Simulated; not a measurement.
# CuSmO3, LDA with spin-orbit coupling: a self-consistent calculation at fixed positions

Program: an electronic-structure code (development build), plane waves with its own PAW datasets. The cell is a known structure type with other elements put in, at an estimated volume. It was generated, and needn't be a real material.

## Input

Lengths are in Å, energies in eV and positions fractional. Keys for the starting density, mixing and convergence are left out.

```yaml
crystal:
  lattice:
    - [3.801824, 0.0, 0.0]
    - [0.0, 3.801824, 0.0]
    - [0.0, 0.0, 3.801824]
  atoms:
    - { symbol: Cu, position: [0.5, 0.5, 0.5], spin: 1, spin_axis: [1.0, 0.0, 0.0] }
    - { symbol: Sm, position: [0.0, 0.0, 0.0], spin: 5, spin_axis: [1.0, 0.0, 0.0] }
    - { symbol: O, position: [0.5, 0.5, 0.0] }
    - { symbol: O, position: [0.0, 0.5, 0.5] }
    - { symbol: O, position: [0.5, 0.0, 0.5] }
kpoints:
  mp_grid: { grid: [5, 5, 5], shift: [0.0, 0.0, 0.0] }
magnetization:
  noncollinear: true
  spin_orbit: true
scf:
  occupations: { method: fermi_dirac }
hamiltonian:
  pseudopotentials: { kind: paw_fr }
  xc: lda
basis:
  ecutwfc: 420
```

## Result

- Free energy: -16280.0709 eV per cell, -3256.0142 eV per atom (its zero depends on the PAW datasets)
- Energy extrapolated to zero smearing: -16279.9246 eV per cell
- Valence electrons: 53
- k-points at the start of the run: 18
- Spin: spinor wavefunctions
- Total spin moment of the cell: about (4.9, 0.0, 0.0) μB

Electrons near each atom are the smooth valence density's integral over a sphere (radii in Å: Cu 1.40, Sm 1.40, O 0.95). The spheres may overlap, only waves up to 11 Å⁻¹ are summed, and the values aren't ionic charges. The spin moments are the program's own, under a smooth weight round each atom that overlaps its neighbours', so an atom can show some of a neighbour's spin and they needn't add up to the total.

| Atom | Electrons | Spin moment (x, y, z), μB |
|---|---|---|
| Cu 1 | 20.06 | -0.08, 0.00, 0.00 |
| Sm 2 | 13.56 | 4.91, 0.00, 0.00 |
| O 3 | 5.63 | -0.07, 0.00, 0.00 |
| O 4 | 5.63 | -0.07, 0.00, 0.00 |
| O 5 | 5.63 | -0.07, 0.00, 0.00 |

Long-wave Fourier components of the smooth valence density, as its integral over the cell times exp(-iG·r), in electrons:

| h k l | d, Å | Re | Im |
|---|---|---|---|
| 0 0 1 | 3.802 | -10.2 | 0.00 |
| 0 1 0 | 3.802 | -10.2 | 0.00 |
| 1 0 0 | 3.802 | -10.3 | 0.00 |
| 0 1 1 | 2.688 | 17.2 | 0.00 |
| 0 1 -1 | 2.688 | 17.2 | 0.00 |
| 1 0 1 | 2.688 | 17.2 | 0.00 |
| 1 0 -1 | 2.688 | 17.2 | 0.00 |
| 1 1 0 | 2.688 | 17.2 | 0.00 |
| 1 -1 0 | 2.688 | 17.2 | 0.00 |
| 1 1 1 | 2.195 | 3.96 | 0.00 |
| 1 1 -1 | 2.195 | 3.96 | 0.00 |
| 1 -1 1 | 2.195 | 3.96 | 0.00 |
| 1 -1 -1 | 2.195 | 3.96 | 0.00 |
| 0 0 2 | 1.901 | 23.8 | 0.00 |

This state isn't known to be the ground state. An open f shell has many self-consistent states, and a run often ends in a higher one.
